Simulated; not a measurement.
# BiN2Th2, r2SCAN50: a self-consistent calculation at fixed positions

Program: an electronic-structure code (development build), plane waves with its own PAW datasets. The cell matches entry 2106253 of the Crystallography Open Database, at 0.976 times its volume per atom.

## Input

Lengths are in Å, energies in eV and positions fractional. Keys for the starting density, mixing and convergence are left out.

```yaml
crystal:
  lattice:
    - [0.0, 4.042709, 0.0]
    - [4.042709, 0.0, 0.0]
    - [2.021354, 2.021354, -6.756036]
  atoms:
    - { symbol: Bi, position: [0.0, 0.0, 0.0] }
    - { symbol: "N", position: [0.25, 0.75, 0.5] }
    - { symbol: "N", position: [0.75, 0.25, 0.5] }
    - { symbol: Th, position: [0.344, 0.344, 0.312] }
    - { symbol: Th, position: [0.656, 0.656, 0.688] }
kpoints:
  mp_grid: { grid: [3, 3, 2], shift: [0, 0, 0] }
magnetization:
  spin_polarized: false
scf:
  occupations: { method: gaussian, width: 0.0395 }
hamiltonian:
  pseudopotentials: { kind: paw }
  xc: r2scan50
basis:
  ecutwfc: 500
```

## Result

The hybrid ran on the mesh above. Its free energy and density were then corrected to a 5×5×3 mesh, by adding the change that an r2SCAN run showed between the two meshes.

- Free energy: -39658.5439 eV per cell, -7931.7088 eV per atom (its zero depends on the PAW datasets)
- Valence electrons: 49
- k-points at the start of the run: 8
- Spin: not polarised

Electrons near each atom are the smooth valence density's integral over a sphere (radii in Å: Bi 1.40, N 1.02, Th 1.40). The spheres may overlap, only waves up to 11 Å⁻¹ are summed, and the values aren't ionic charges.

| Atom | Electrons |
|---|---|
| Bi 1 | 12.98 |
| N 2 | 5.01 |
| N 3 | 5.01 |
| Th 4 | 8.52 |
| Th 5 | 8.52 |

Long-wave Fourier components of the smooth valence density, as its integral over the cell times exp(-iG·r), in electrons:

| h k l | d, Å | Re | Im |
|---|---|---|---|
| 0 0 1 | 6.756 | -3.72 | 0.00 |
| 0 1 0 | 3.873 | 3.71 | 0.00 |
| 1 0 0 | 3.873 | 3.71 | 0.00 |
| 0 1 1 | 3.873 | 3.71 | 0.00 |
| 1 0 1 | 3.873 | 3.71 | 0.00 |
| 0 0 2 | 3.378 | 10.1 | 0.00 |
| 0 1 2 | 3.009 | 15.4 | 0.00 |
| 0 1 -1 | 3.009 | 15.4 | 0.00 |
| 1 0 2 | 3.009 | 15.4 | 0.00 |
| 1 0 -1 | 3.009 | 15.4 | 0.00 |
| 1 -1 0 | 2.859 | 7.46 | 0.00 |
| 1 1 1 | 2.859 | 7.48 | 0.00 |
| 1 -1 1 | 2.633 | 10.9 | 0.00 |
| 1 -1 -1 | 2.633 | 10.9 | 0.00 |

This state isn't known to be the ground state.
